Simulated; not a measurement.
# SnBr3Cs, r2SCAN: a self-consistent calculation at fixed positions

Program: an electronic-structure code (development build), plane waves with its own PAW datasets. The system is an isolated atom, molecule or cluster in a periodic box.

## Input

Lengths are in Å, energies in eV and positions fractional. Keys for the starting density, mixing and convergence are left out.

```yaml
crystal:
  lattice:
    - [11.436578, 0.0, 0.0]
    - [0.0, 14.186694, 0.0]
    - [0.0, 0.0, 10.615852]
  atoms:
    - { symbol: Sn, position: [0.410685629, 0.434572215, 0.443635203] }
    - { symbol: Br, position: [0.414686008, 0.290433965, 0.61187309] }
    - { symbol: Br, position: [0.639726329, 0.460646626, 0.459506282] }
    - { symbol: Cs, position: [0.635852036, 0.709566035, 0.544666053] }
    - { symbol: Br, position: [0.360273671, 0.66226362, 0.38812691] }
kpoints:
  mp_grid: { grid: [1, 1, 1], shift: [0.0, 0.0, 0.0] }
magnetization:
  spin_polarized: false
scf:
  occupations: { method: fermi_dirac }
  lower_state_search: "off"
hamiltonian:
  pseudopotentials: { kind: paw }
  xc: r2scan
basis:
  ecutwfc: 500
```

## Result

- Free energy: -20107.5829 eV per cell, -4021.5166 eV per atom (its zero depends on the PAW datasets)
- Energy extrapolated to zero smearing: -20107.5829 eV per cell
- Valence electrons: 44
- k-points at the start of the run: 1
- Spin: not polarised

Electrons near each atom are the smooth valence density's integral over a sphere (radii in Å: Sn 1.40, Br 1.40, Cs 1.40). The spheres may overlap, only waves up to 11 Å⁻¹ are summed, and the values aren't ionic charges.

| Atom | Electrons |
|---|---|
| Sn 1 | 11.93 |
| Br 2 | 6.04 |
| Br 3 | 6.08 |
| Cs 4 | 6.67 |
| Br 5 | 6.02 |

Long-wave Fourier components of the smooth valence density, as its integral over the cell times exp(-iG·r), in electrons:

| h k l | d, Å | Re | Im |
|---|---|---|---|
| 0 1 0 | 14.187 | -26.4 | 0.03 |
| 1 0 0 | 11.437 | -30.8 | -4.80 |
| 0 0 1 | 10.616 | -36.5 | -4.20 |
| 1 1 0 | 8.904 | 13.2 | 5.76 |
| 1 -1 0 | 8.904 | 24.4 | 1.04 |
| 0 1 1 | 8.500 | 26.3 | 6.18 |
| 0 1 -1 | 8.500 | 18.8 | -6.36 |
| 1 0 1 | 7.780 | 21.9 | 5.17 |
| 1 0 -1 | 7.780 | 29.3 | 0.08 |
| 0 2 0 | 7.093 | -0.62 | 5.73 |
| 1 1 1 | 6.822 | -11.2 | -13.9 |
| 1 1 -1 | 6.822 | -10.6 | 5.54 |
| 1 -1 1 | 6.822 | -16.2 | 0.45 |
| 1 -1 -1 | 6.822 | -26.3 | -1.51 |

This state isn't known to be the ground state.
